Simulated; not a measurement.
# Se4Cr2K2S, PBE +U: a self-consistent calculation at fixed positions

Program: an electronic-structure code (development build), plane waves with its own PAW datasets. The cell is a crystal's, with a point defect. It was generated, and needn't be a real material.

## Input

Lengths are in Å, energies in eV and positions fractional. Keys for the starting density, mixing and convergence are left out.

```yaml
crystal:
  lattice:
    - [3.251375, 6.188482, -0.155369]
    - [3.404079, -2.151, 0.098519]
    - [-1.237225, 2.353751, -7.715968]
  atoms:
    - { symbol: Se, position: [0.391782, 0.320563, 0.174005] }
    - { symbol: Se, position: [0.868932, 0.814219, 0.179968] }
    - { symbol: Se, position: [0.132733, 0.121987, 0.820318] }
    - { symbol: Se, position: [0.625739, 0.67058, 0.831563] }
    - { symbol: Cr, position: [0.249205, 0.72042, 0.98604], spin: 3.0 }
    - { symbol: Cr, position: [0.77334, 0.258002, 0.023437], spin: 3.0 }
    - { symbol: K, position: [0.989199, 0.506114, 0.498569] }
    - { symbol: K, position: [0.488867, 0.981888, 0.482666] }
    - { symbol: S, position: [0.822534, 0.145723, 0.717665] }
kpoints:
  mp_grid: { grid: [3, 5, 3], shift: [0.0, 0.0, 0.5] }
magnetization:
  spin_polarized: true
scf:
  occupations: { method: fermi_dirac }
  lower_state_search: "off"
hamiltonian:
  pseudopotentials: { kind: paw }
  xc: pbe
  hubbard:
    projectors: all-electron-ortho-atomic
    sites: [{ species: Cr, l: d, u_eff: 3.3 }]
total_charge: -1
basis:
  ecutwfc: 420
```

## Result

- Free energy: -32600.9784 eV per cell, -3622.3309 eV per atom (its zero depends on the PAW datasets)
- Energy extrapolated to zero smearing: -32600.9157 eV per cell
- Valence electrons: 117
- k-points at the start of the run: 23
- Spin: collinear
- Total spin moment of the cell: about 7.3 μB

Electrons near each atom are the smooth valence density's integral over a sphere (radii in Å: Se 1.40, Cr 1.40, K 1.40, S 1.32). The spheres may overlap, only waves up to 11 Å⁻¹ are summed, and the values aren't ionic charges. The spin moments are the program's own, from other spheres that don't overlap.

| Atom | Electrons | Spin moment, μB |
|---|---|---|
| Se 1 | 15.05 | -0.16 |
| Se 2 | 15.21 | -0.10 |
| Se 3 | 15.14 | -0.17 |
| Se 4 | 15.08 | -0.14 |
| Cr 5 | 13.06 | 3.65 |
| Cr 6 | 13.34 | 3.30 |
| K 7 | 7.96 | 0.00 |
| K 8 | 7.90 | 0.00 |
| S 9 | 5.53 | -0.04 |

Long-wave Fourier components of the smooth valence density, as its integral over the cell times exp(-iG·r), in electrons:

| h k l | d, Å | Re | Im |
|---|---|---|---|
| 0 0 1 | 7.629 | 35.9 | 3.09 |
| 1 0 0 | 6.841 | 2.33 | 5.56 |
| 1 0 1 | 5.659 | 0.38 | 3.19 |
| 1 0 -1 | 4.669 | -1.46 | -3.55 |
| 0 1 -1 | 3.924 | -1.54 | -3.80 |
| 0 1 0 | 3.835 | 2.26 | 0.42 |
| 0 0 2 | 3.814 | -0.41 | -0.93 |
| 1 0 2 | 3.640 | 6.25 | -5.00 |
| 1 -1 1 | 3.591 | -1.32 | 0.42 |
| 2 0 0 | 3.421 | -10.4 | 6.87 |
| 1 -1 0 | 3.372 | 12.2 | -1.30 |
| 2 0 1 | 3.371 | 9.67 | -4.24 |
| 1 1 0 | 3.319 | 0.52 | -1.34 |
| 1 1 -1 | 3.244 | -13.9 | -6.13 |

This state isn't known to be the ground state.
